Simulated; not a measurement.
# Cd2In2F8, LDA with spin-orbit coupling: a self-consistent calculation at fixed positions

Program: an electronic-structure code (development build), plane waves with its own PAW datasets. The cell is a known structure type with other elements put in, at an estimated volume. It was generated, and needn't be a real material.

## Input

Lengths are in Å, energies in eV and positions fractional. Keys for the starting density, mixing and convergence are left out.

```yaml
crystal:
  lattice:
    - [0.0, 5.526387, 0.0]
    - [5.526387, 0.0, 0.0]
    - [2.763193, 2.763193, -5.352131]
  atoms:
    - { symbol: Cd, position: [0.25, 0.25, 0.5] }
    - { symbol: Cd, position: [0.75, 0.75, 0.5] }
    - { symbol: In, position: [0.5, 0.0, 0.0] }
    - { symbol: In, position: [0.0, 0.5, 0.0] }
    - { symbol: F, position: [0.8101, 0.3101, 0.746] }
    - { symbol: F, position: [0.3101, 0.4439, 0.746] }
    - { symbol: F, position: [0.4439, 0.9439, 0.746] }
    - { symbol: F, position: [0.9439, 0.8101, 0.746] }
    - { symbol: F, position: [0.6899, 0.5561, 0.254] }
    - { symbol: F, position: [0.1899, 0.6899, 0.254] }
    - { symbol: F, position: [0.0561, 0.1899, 0.254] }
    - { symbol: F, position: [0.5561, 0.0561, 0.254] }
kpoints:
  mp_grid: { grid: [4, 4, 4], shift: [0.0, 0.0, 0.0] }
magnetization:
  noncollinear: true
  spin_orbit: true
scf:
  occupations: { method: fermi_dirac }
hamiltonian:
  pseudopotentials: { kind: paw_fr }
  xc: lda
basis:
  ecutwfc: 420
```

## Result

- Free energy: -33510.1805 eV per cell, -2792.5150 eV per atom (its zero depends on the PAW datasets)
- Energy extrapolated to zero smearing: -33510.1638 eV per cell
- Valence electrons: 122
- k-points at the start of the run: 13
- Spin: spinor wavefunctions, with every site's spin moment under 0.01 μB

Electrons near each atom are the smooth valence density's integral over a sphere (radii in Å: Cd 1.40, In 1.40, F 0.96). The spheres may overlap, only waves up to 11 Å⁻¹ are summed, and the values aren't ionic charges.

| Atom | Electrons |
|---|---|
| Cd 1 | 18.53 |
| Cd 2 | 18.53 |
| In 3 | 11.94 |
| In 4 | 11.94 |
| F 5 | 6.70 |
| F 6 | 6.70 |
| F 7 | 6.70 |
| F 8 | 6.70 |
| F 9 | 6.70 |
| F 10 | 6.70 |
| F 11 | 6.70 |
| F 12 | 6.70 |

Long-wave Fourier components of the smooth valence density, as its integral over the cell times exp(-iG·r), in electrons:

| h k l | d, Å | Re | Im |
|---|---|---|---|
| 0 0 1 | 5.352 | -15.0 | 0.00 |
| 1 1 1 | 3.908 | 4.81 | 0.00 |
| 1 -1 0 | 3.908 | 4.81 | 0.00 |
| 1 1 0 | 3.156 | -43.1 | 0.00 |
| 1 1 2 | 3.156 | -43.1 | 0.00 |
| 1 -1 1 | 3.156 | -43.1 | 0.00 |
| 1 -1 -1 | 3.156 | -43.1 | 0.00 |
| 0 2 1 | 2.763 | 11.6 | 0.00 |
| 2 0 1 | 2.763 | 11.6 | 0.00 |
| 0 0 2 | 2.676 | -2.47 | 0.00 |
| 0 2 0 | 2.455 | -10.1 | 0.00 |
| 0 2 2 | 2.455 | -10.1 | 0.00 |
| 2 0 0 | 2.455 | -10.1 | 0.00 |
| 2 0 2 | 2.455 | -10.1 | 0.00 |

This state isn't known to be the ground state.
